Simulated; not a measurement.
# N6HfCs2, r2SCAN: a self-consistent calculation at fixed positions

Program: an electronic-structure code (development build), plane waves with its own PAW datasets. The cell is a known structure type with other elements put in, then strained and with its atoms displaced. It was generated, and needn't be a real material.

## Input

Lengths are in Å, energies in eV and positions fractional. Keys for the starting density, mixing and convergence are left out.

```yaml
crystal:
  lattice:
    - [0.047273, 4.605672, 4.523862]
    - [4.511467, 0.148743, 4.422392]
    - [4.602722, 4.595458, 0.057487]
  atoms:
    - { symbol: "N", position: [0.736481, 0.261202, 0.261658] }
    - { symbol: "N", position: [0.22953, 0.725579, 0.258102] }
    - { symbol: "N", position: [0.232532, 0.744124, 0.743939] }
    - { symbol: "N", position: [0.758468, 0.233702, 0.787237] }
    - { symbol: "N", position: [0.257948, 0.248123, 0.761411] }
    - { symbol: "N", position: [0.766775, 0.739092, 0.233288] }
    - { symbol: Hf, position: [0.99343, 0.990355, 0.999279] }
    - { symbol: Cs, position: [0.246862, 0.25195, 0.222497] }
    - { symbol: Cs, position: [0.738969, 0.746707, 0.749265] }
kpoints:
  mp_grid: { grid: [4, 4, 4], shift: [0.0, 0.5, 0.5] }
magnetization:
  spin_polarized: false
scf:
  occupations: { method: fermi_dirac }
  lower_state_search: "off"
hamiltonian:
  pseudopotentials: { kind: paw }
  xc: r2scan
basis:
  ecutwfc: 500
```

## Result

- Free energy: -29393.6787 eV per cell, -3265.9643 eV per atom (its zero depends on the PAW datasets)
- Energy extrapolated to zero smearing: -29393.4558 eV per cell
- Valence electrons: 74
- k-points at the start of the run: 32
- Spin: not polarised

Electrons near each atom are the smooth valence density's integral over a sphere (radii in Å: N 1.02, Hf 1.40, Cs 1.40). The spheres may overlap, only waves up to 11 Å⁻¹ are summed, and the values aren't ionic charges.

| Atom | Electrons |
|---|---|
| N 1 | 4.22 |
| N 2 | 4.29 |
| N 3 | 4.28 |
| N 4 | 4.43 |
| N 5 | 4.25 |
| N 6 | 4.35 |
| Hf 7 | 24.27 |
| Cs 8 | 6.72 |
| Cs 9 | 6.71 |

Long-wave Fourier components of the smooth valence density, as its integral over the cell times exp(-iG·r), in electrons:

| h k l | d, Å | Re | Im |
|---|---|---|---|
| 1 1 1 | 5.293 | 21.5 | 2.34 |
| 1 0 0 | 5.222 | 22.9 | 0.96 |
| 0 0 1 | 5.203 | 24.1 | 0.12 |
| 0 1 0 | 5.066 | 20.7 | 1.30 |
| 0 1 1 | 4.532 | 18.9 | 1.03 |
| 1 0 1 | 4.522 | 19.1 | 0.61 |
| 1 1 0 | 4.442 | 18.6 | 4.01 |
| 1 1 2 | 3.252 | 18.3 | 4.04 |
| 2 1 1 | 3.227 | 18.0 | 5.33 |
| 1 0 -1 | 3.189 | 18.0 | 1.49 |
| 1 2 1 | 3.155 | 17.4 | 4.49 |
| 1 -1 0 | 3.153 | 17.8 | -1.05 |
| 0 1 -1 | 3.114 | 17.6 | -1.50 |
| 2 1 2 | 2.771 | 12.3 | 2.81 |

This state isn't known to be the ground state.
